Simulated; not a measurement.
# RhO3La, a composed functional: a self-consistent calculation at fixed positions

Program: an electronic-structure code (development build), plane waves with its own PAW datasets. The cell is a known structure type with other elements put in, then strained and with its atoms displaced. It was generated, and needn't be a real material.

## Input

Lengths are in Å, energies in eV and positions fractional. Keys for the starting density, mixing and convergence are left out.

```yaml
crystal:
  lattice:
    - [3.880371, -0.023476, 0.016642]
    - [-0.023476, 3.891393, -0.011438]
    - [0.016642, -0.011438, 3.870669]
  atoms:
    - { symbol: Rh, position: [0.512215, 0.507744, 0.520073], spin: 1.0 }
    - { symbol: O, position: [0.541489, 0.51161, 0.015511], spin: 0.0 }
    - { symbol: O, position: [0.0333, 0.507377, 0.506786], spin: 0.0 }
    - { symbol: O, position: [0.516743, 0.015566, 0.536855], spin: 0.0 }
    - { symbol: La, position: [0.032496, 0.020161, 0.920917], spin: 0.0 }
kpoints:
  mp_grid: { grid: [5, 5, 5], shift: [0, 0, 0] }
magnetization:
  spin_polarized: true
scf:
  occupations: { method: fermi_dirac, width: 0.0348 }
hamiltonian:
  pseudopotentials: { kind: paw }
  xc:
    exchange: pbe
    correlation: pbe
    exx: { coeff: 0.174, omega: 0.269 }
basis:
  ecutwfc: 420
```

## Result

- Free energy: -14361.1520 eV per cell, -2872.2304 eV per atom (its zero depends on the PAW datasets)
- Energy extrapolated to zero smearing: -14361.1520 eV per cell
- Valence electrons: 46
- k-points at the start of the run: 63
- Spin: collinear, with every site's spin moment under 0.01 μB

Electrons near each atom are the smooth valence density's integral over a sphere (radii in Å: Rh 1.40, O 0.95, La 1.40). The spheres may overlap, only waves up to 11 Å⁻¹ are summed, and the values aren't ionic charges.

| Atom | Electrons |
|---|---|
| Rh 1 | 17.43 |
| O 2 | 5.80 |
| O 3 | 5.84 |
| O 4 | 5.83 |
| La 5 | 8.18 |

Long-wave Fourier components of the smooth valence density, as the integral over the cell of the density times exp(-iG·r), in electrons:

| h k l | d, Å | Re | Im |
|---|---|---|---|
| 0 1 0 | 3.891 | -12.0 | -0.01 |
| 1 0 0 | 3.880 | -11.9 | 0.60 |
| 0 0 1 | 3.870 | -12.4 | 5.25 |
| 1 -1 0 | 2.764 | 8.96 | -0.61 |
| 0 1 -1 | 2.752 | 8.32 | -1.95 |
| 1 0 1 | 2.752 | 8.78 | 0.18 |
| 0 1 1 | 2.736 | 8.78 | 1.27 |
| 1 1 0 | 2.731 | 8.56 | -1.77 |
| 1 0 -1 | 2.729 | 8.10 | 0.26 |
| 1 -1 1 | 2.260 | 4.42 | -0.48 |
| 1 -1 -1 | 2.239 | 4.33 | -1.87 |
| 1 1 1 | 2.233 | 4.15 | -1.70 |
| 1 1 -1 | 2.229 | 3.88 | -2.99 |
| 0 2 0 | 1.946 | 16.2 | -2.19 |

This state isn't known to be the ground state.
